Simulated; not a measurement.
# Se8Rh4, PBE: a self-consistent calculation at fixed positions

Program: an electronic-structure code (development build), plane waves with its own PAW datasets. The cell is a known structure type with other elements put in, at an estimated volume. It was generated, and needn't be a real material.

## Input

Lengths are in Å, energies in eV and positions fractional. Keys for the starting density, mixing and convergence are left out.

```yaml
crystal:
  lattice:
    - [5.92907, 0.0, 0.0]
    - [0.0, 5.92907, 0.0]
    - [0.0, 0.0, 5.92907]
  atoms:
    - { symbol: Se, position: [0.38, 0.38, 0.38] }
    - { symbol: Se, position: [0.12, 0.62, 0.88] }
    - { symbol: Se, position: [0.88, 0.12, 0.62] }
    - { symbol: Se, position: [0.62, 0.88, 0.12] }
    - { symbol: Se, position: [0.62, 0.62, 0.62] }
    - { symbol: Se, position: [0.88, 0.38, 0.12] }
    - { symbol: Se, position: [0.12, 0.88, 0.38] }
    - { symbol: Se, position: [0.38, 0.12, 0.88] }
    - { symbol: Rh, position: [0.0, 0.0, 0.0] }
    - { symbol: Rh, position: [0.5, 0.0, 0.5] }
    - { symbol: Rh, position: [0.5, 0.5, 0.0] }
    - { symbol: Rh, position: [0.0, 0.5, 0.5] }
kpoints:
  mp_grid: { grid: [3, 3, 3], shift: [0.5, 0.5, 0.5] }
magnetization:
  spin_polarized: false
scf:
  occupations: { method: fermi_dirac }
  lower_state_search: "off"
hamiltonian:
  pseudopotentials: { kind: paw }
  xc: pbe
basis:
  ecutwfc: 420
```

## Result

- Free energy: -69368.4838 eV per cell, -5780.7070 eV per atom (its zero depends on the PAW datasets)
- Energy extrapolated to zero smearing: -69368.3342 eV per cell
- Valence electrons: 196
- k-points at the start of the run: 4
- Spin: not polarised

Electrons near each atom are the smooth valence density's integral over a sphere (radii in Å: Se 1.40, Rh 1.40). The spheres may overlap, only waves up to 11 Å⁻¹ are summed, and the values aren't ionic charges.

| Atom | Electrons |
|---|---|
| Se 1 | 15.20 |
| Se 2 | 15.20 |
| Se 3 | 15.20 |
| Se 4 | 15.20 |
| Se 5 | 15.20 |
| Se 6 | 15.20 |
| Se 7 | 15.20 |
| Se 8 | 15.20 |
| Rh 9 | 16.59 |
| Rh 10 | 16.59 |
| Rh 11 | 16.59 |
| Rh 12 | 16.59 |

Long-wave Fourier components of the smooth valence density, as its integral over the cell times exp(-iG·r), in electrons:

| h k l | d, Å | Re | Im |
|---|---|---|---|
| 1 1 1 | 3.423 | 11.1 | 0.00 |
| 1 1 -1 | 3.423 | 11.1 | 0.00 |
| 1 -1 1 | 3.423 | 11.1 | 0.00 |
| 1 -1 -1 | 3.423 | 11.1 | 0.00 |
| 0 0 2 | 2.965 | 47.8 | 0.00 |
| 0 2 0 | 2.965 | 47.8 | 0.00 |
| 2 0 0 | 2.965 | 47.8 | 0.00 |
| 0 2 1 | 2.652 | 54.3 | 0.00 |
| 0 2 -1 | 2.652 | -54.3 | 0.00 |
| 1 0 2 | 2.652 | 54.3 | 0.00 |
| 1 0 -2 | 2.652 | -54.3 | 0.00 |
| 2 1 0 | 2.652 | 54.3 | 0.00 |
| 2 -1 0 | 2.652 | -54.3 | 0.00 |
| 1 1 2 | 2.421 | -36.9 | 0.00 |

This state isn't known to be the ground state.
